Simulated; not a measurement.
# Ce2Ni2Mg4, PBE: a self-consistent calculation at fixed positions

Program: an electronic-structure code (development build), plane waves with its own PAW datasets. The cell is a known structure type with other elements put in, then strained and with its atoms displaced. It was generated, and needn't be a real material.

## Input

Lengths are in Å, energies in eV and positions fractional. Keys for the starting density, mixing and convergence are left out.

```yaml
crystal:
  lattice:
    - [4.324648, -0.036548, -0.052511]
    - [2.206869, -5.209774, -0.043543]
    - [0.103865, -0.028054, -8.498025]
  atoms:
    - { symbol: Ce, position: [0.497669, 0.114583, 0.792552], spin: 1.0 }
    - { symbol: Ce, position: [0.623192, 0.835513, 0.269892], spin: 1.0 }
    - { symbol: Ni, position: [0.735943, 0.500521, 0.745658], spin: 2.0 }
    - { symbol: Ni, position: [0.299224, 0.505157, 0.259857], spin: 2.0 }
    - { symbol: Mg, position: [0.166616, 0.66068, 0.904457] }
    - { symbol: Mg, position: [0.804819, 0.345793, 0.445424] }
    - { symbol: Mg, position: [0.877248, 0.300922, 0.030638] }
    - { symbol: Mg, position: [0.253705, 0.66295, 0.550116] }
kpoints:
  mp_grid: { grid: [5, 4, 2], shift: [0.5, 0.0, 0.5] }
magnetization:
  spin_polarized: true
scf:
  occupations: { method: fermi_dirac }
hamiltonian:
  pseudopotentials: { kind: paw }
  xc: pbe
basis:
  ecutwfc: 420
```

## Result

- Free energy: -32525.5462 eV per cell, -4065.6933 eV per atom (its zero depends on the PAW datasets)
- Energy extrapolated to zero smearing: -32525.2777 eV per cell
- Valence electrons: 100
- k-points at the start of the run: 20
- Spin: collinear
- Total spin moment of the cell: about 0.1 μB

Electrons near each atom are the smooth valence density's integral over a sphere (radii in Å: Ce 1.40, Ni 1.38, Mg 1.40). The spheres may overlap, only waves up to 11 Å⁻¹ are summed, and the values aren't ionic charges. The spin moments are the program's own, from other spheres that don't overlap.

| Atom | Electrons | Spin moment, μB |
|---|---|---|
| Ce 1 | 9.36 | 0.77 |
| Ce 2 | 9.35 | -0.74 |
| Ni 3 | 17.55 | -0.04 |
| Ni 4 | 17.49 | 0.06 |
| Mg 5 | 9.04 | 0.01 |
| Mg 6 | 9.07 | 0.00 |
| Mg 7 | 8.97 | 0.00 |
| Mg 8 | 9.10 | 0.00 |

Long-wave Fourier components of the smooth valence density, as its integral over the cell times exp(-iG·r), in electrons:

| h k l | d, Å | Re | Im |
|---|---|---|---|
| 0 0 1 | 8.496 | -0.89 | 3.02 |
| 0 1 0 | 5.191 | -38.8 | 1.65 |
| 0 1 1 | 4.442 | 6.45 | -4.57 |
| 0 1 -1 | 4.417 | 3.13 | -4.26 |
| 0 0 2 | 4.248 | -20.7 | 11.5 |
| 1 1 0 | 4.015 | 13.8 | -0.82 |
| 1 0 0 | 3.967 | -5.19 | 3.41 |
| 1 1 1 | 3.666 | 9.76 | 1.45 |
| 1 0 1 | 3.622 | -9.31 | 2.01 |
| 1 1 -1 | 3.596 | -20.0 | 2.21 |
| 1 0 -1 | 3.568 | 20.5 | -1.65 |
| 0 1 2 | 3.298 | 12.1 | -7.33 |
| 0 1 -2 | 3.277 | 12.7 | -4.16 |
| 1 1 2 | 2.955 | 7.54 | -7.05 |

This state isn't known to be the ground state. An open f shell has many self-consistent states, and a run often ends in a higher one.
